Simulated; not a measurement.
# AgSbLi2, r2SCAN: a self-consistent calculation at fixed positions

Program: an electronic-structure code (development build), plane waves with its own PAW datasets. The cell matches entry 1509445 of the Crystallography Open Database, at 1.039 times its volume per atom.

## Input

Lengths are in Å, energies in eV and positions fractional. Keys for the starting density, mixing and convergence are left out.

```yaml
crystal:
  lattice:
    - [0.0, 3.333629, 3.333629]
    - [3.333629, 0.0, 3.333629]
    - [3.333629, 3.333629, 0.0]
  atoms:
    - { symbol: Ag, position: [0.75, 0.75, 0.75] }
    - { symbol: Sb, position: [0.0, 0.0, 0.0] }
    - { symbol: Li, position: [0.25, 0.25, 0.25] }
    - { symbol: Li, position: [0.5, 0.5, 0.5] }
kpoints:
  mp_grid: { grid: [5, 5, 5], shift: [0.0, 0.0, 0.0] }
magnetization:
  spin_polarized: false
scf:
  occupations: { method: fermi_dirac }
  lower_state_search: "off"
hamiltonian:
  pseudopotentials: { kind: paw }
  xc: r2scan
basis:
  ecutwfc: 500
```

## Result

- Free energy: -14515.3130 eV per cell, -3628.8282 eV per atom (its zero depends on the PAW datasets)
- Energy extrapolated to zero smearing: -14515.3119 eV per cell
- Valence electrons: 40
- k-points at the start of the run: 10
- Spin: not polarised

Electrons near each atom are the smooth valence density's integral over a sphere (radii in Å: Ag 1.40, Sb 1.40, Li 1.40). The spheres may overlap, only waves up to 11 Å⁻¹ are summed, and the values aren't ionic charges.

| Atom | Electrons |
|---|---|
| Ag 1 | 18.10 |
| Sb 2 | 13.21 |
| Li 3 | 2.63 |
| Li 4 | 2.53 |

Long-wave Fourier components of the smooth valence density, as its integral over the cell times exp(-iG·r), in electrons:

| h k l | d, Å | Re | Im |
|---|---|---|---|
| 0 1 0 | 3.849 | 8.63 | 12.6 |
| 1 0 0 | 3.849 | 8.63 | 12.6 |
| 0 0 1 | 3.849 | 8.63 | 12.6 |
| 1 1 1 | 3.849 | 8.63 | -12.6 |
| 1 1 0 | 3.334 | -3.90 | 0.00 |
| 0 1 1 | 3.334 | -3.90 | 0.00 |
| 1 0 1 | 3.334 | -3.90 | 0.00 |
| 1 -1 0 | 2.357 | 20.4 | 0.00 |
| 0 1 -1 | 2.357 | 20.4 | 0.00 |
| 1 0 -1 | 2.357 | 20.4 | 0.00 |
| 1 2 1 | 2.357 | 20.4 | 0.00 |
| 2 1 1 | 2.357 | 20.4 | 0.00 |
| 1 1 2 | 2.357 | 20.4 | 0.00 |
| 1 -1 1 | 2.010 | 4.33 | 6.91 |

This state isn't known to be the ground state.
